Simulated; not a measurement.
# Mo3YSe4Te4Ga, PBE: a self-consistent calculation at fixed positions

Program: an electronic-structure code (development build), plane waves with its own PAW datasets. The cell is a crystal's, with a point defect. It was generated, and needn't be a real material.

## Input

Lengths are in Å, energies in eV and positions fractional. Keys for the starting density, mixing and convergence are left out.

```yaml
crystal:
  lattice:
    - [-0.091848, 5.235161, 5.460467]
    - [5.907987, 0.042969, 5.325651]
    - [5.891093, 5.083451, 0.059862]
  atoms:
    - { symbol: Mo, position: [0.419987, 0.386973, 0.408192] }
    - { symbol: Mo, position: [0.798712, 0.394844, 0.412762] }
    - { symbol: Mo, position: [0.404695, 0.414617, 0.784924] }
    - { symbol: "Y", position: [0.398945, 0.792323, 0.40098] }
    - { symbol: Se, position: [0.633448, 0.642928, 0.624975] }
    - { symbol: Se, position: [0.085784, 0.625974, 0.635506] }
    - { symbol: Se, position: [0.625921, 0.655345, 0.085902] }
    - { symbol: Se, position: [0.635062, 0.103126, 0.637017] }
    - { symbol: Te, position: [0.141911, 0.146258, 0.128099] }
    - { symbol: Te, position: [0.593316, 0.140511, 0.124273] }
    - { symbol: Te, position: [0.127729, 0.145111, 0.590095] }
    - { symbol: Te, position: [0.138064, 0.587118, 0.141611] }
    - { symbol: Ga, position: [0.992498, 0.009069, 0.002967] }
kpoints:
  mp_grid: { grid: [3, 3, 3], shift: [0.5, 0.0, 0.5] }
magnetization:
  spin_polarized: false
scf:
  occupations: { method: fermi_dirac }
  lower_state_search: "off"
hamiltonian:
  pseudopotentials: { kind: paw }
  xc: pbe
basis:
  ecutwfc: 420
```

## Result

- Free energy: -72299.8217 eV per cell, -5561.5247 eV per atom (its zero depends on the PAW datasets)
- Energy extrapolated to zero smearing: -72299.6737 eV per cell
- Valence electrons: 194
- k-points at the start of the run: 14
- Spin: not polarised

Electrons near each atom are the smooth valence density's integral over a sphere (radii in Å: Mo 1.40, Y 1.40, Se 1.40, Te 1.40, Ga 1.40). The spheres may overlap, only waves up to 11 Å⁻¹ are summed, and the values aren't ionic charges.

| Atom | Electrons |
|---|---|
| Mo 1 | 12.57 |
| Mo 2 | 12.55 |
| Mo 3 | 12.60 |
| Y 4 | 9.35 |
| Se 5 | 15.16 |
| Se 6 | 15.03 |
| Se 7 | 15.02 |
| Se 8 | 15.20 |
| Te 9 | 14.21 |
| Te 10 | 14.22 |
| Te 11 | 14.23 |
| Te 12 | 14.12 |
| Ga 13 | 12.12 |

Long-wave Fourier components of the smooth valence density, as its integral over the cell times exp(-iG·r), in electrons:

| h k l | d, Å | Re | Im |
|---|---|---|---|
| 1 0 0 | 6.445 | -13.7 | -5.17 |
| 1 1 1 | 6.311 | -13.6 | 7.90 |
| 0 1 0 | 6.224 | -16.7 | -13.9 |
| 0 0 1 | 6.196 | -13.5 | -4.92 |
| 0 1 1 | 5.944 | 15.1 | 1.98 |
| 1 1 0 | 5.360 | 9.31 | 2.52 |
| 1 0 1 | 5.135 | 8.16 | -3.77 |
| 1 0 -1 | 4.006 | 14.0 | -1.23 |
| 1 2 1 | 3.956 | 18.2 | 1.88 |
| 1 -1 0 | 3.923 | 17.3 | 2.66 |
| 1 1 2 | 3.849 | 13.7 | -1.48 |
| 2 1 1 | 3.778 | 14.6 | 0.11 |
| 0 1 -1 | 3.641 | 19.2 | 4.09 |
| 1 -1 -1 | 3.543 | 17.1 | -3.65 |

This state isn't known to be the ground state.
